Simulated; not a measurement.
# Sr2B4Pd4, r2SCAN: a self-consistent calculation at fixed positions

Program: an electronic-structure code (development build), plane waves with its own PAW datasets. The cell is a known structure type with other elements put in, then strained and with its atoms displaced. It was generated, and needn't be a real material.

## Input

Lengths are in Å, energies in eV and positions fractional. Keys for the starting density, mixing and convergence are left out.

```yaml
crystal:
  lattice:
    - [0.041999, 4.703708, 3.243701]
    - [0.027302, -4.531039, 2.974284]
    - [5.203791, -0.077955, -3.047343]
  atoms:
    - { symbol: Sr, position: [0.976643, 0.001331, 0.004797] }
    - { symbol: Sr, position: [0.731142, 0.250703, 0.481842] }
    - { symbol: B, position: [0.299474, 0.689005, 0.977108] }
    - { symbol: B, position: [0.687031, 0.319586, 0.009707] }
    - { symbol: B, position: [0.442634, 0.566414, 0.494251] }
    - { symbol: B, position: [0.072583, 0.943859, 0.513326] }
    - { symbol: Pd, position: [0.364968, 0.35882, 0.74828] }
    - { symbol: Pd, position: [0.598044, 0.650119, 0.233778] }
    - { symbol: Pd, position: [0.39792, 0.871549, 0.772371] }
    - { symbol: Pd, position: [0.125949, 0.632973, 0.224416] }
kpoints:
  mp_grid: { grid: [4, 4, 4], shift: [0.0, 0.0, 0.5] }
magnetization:
  spin_polarized: false
scf:
  occupations: { method: gaussian, width: 0.0701 }
  lower_state_search: "off"
hamiltonian:
  pseudopotentials: { kind: paw }
  xc: r2scan
basis:
  ecutwfc: 500
```

## Result

- Free energy: -35680.3806 eV per cell, -3568.0381 eV per atom (its zero depends on the PAW datasets)
- Energy extrapolated to zero smearing: -35680.3741 eV per cell
- Valence electrons: 104
- k-points at the start of the run: 32
- Spin: not polarised

Electrons near each atom are the smooth valence density's integral over a sphere (radii in Å: Sr 1.40, B 1.15, Pd 1.40). The spheres may overlap, only waves up to 11 Å⁻¹ are summed, and the values aren't ionic charges.

| Atom | Electrons |
|---|---|
| Sr 1 | 8.17 |
| Sr 2 | 8.14 |
| B 3 | 3.34 |
| B 4 | 2.84 |
| B 5 | 2.81 |
| B 6 | 2.76 |
| Pd 7 | 17.86 |
| Pd 8 | 17.80 |
| Pd 9 | 17.92 |
| Pd 10 | 17.74 |

Long-wave Fourier components of the smooth valence density, as its integral over the cell times exp(-iG·r), in electrons:

| h k l | d, Å | Re | Im |
|---|---|---|---|
| 0 0 1 | 5.237 | 6.09 | -0.68 |
| 1 0 0 | 4.763 | -19.1 | -16.0 |
| 1 0 -1 | 4.685 | -14.2 | 13.7 |
| 1 -1 0 | 4.612 | -0.71 | 5.93 |
| 0 1 0 | 4.558 | -12.5 | 16.9 |
| 0 1 -1 | 4.497 | -18.1 | -9.37 |
| 1 -1 1 | 3.465 | 4.90 | 3.26 |
| 1 -1 -1 | 3.457 | 1.25 | 0.73 |
| 1 1 -1 | 3.104 | 0.08 | 4.00 |
| 1 0 1 | 2.942 | 18.1 | -19.6 |
| 0 1 1 | 2.890 | 20.0 | 21.7 |
| 1 0 -2 | 2.887 | 20.6 | 23.8 |
| 0 1 -2 | 2.844 | 14.0 | -24.5 |
| 2 -1 0 | 2.731 | -9.30 | 2.85 |

This state isn't known to be the ground state.
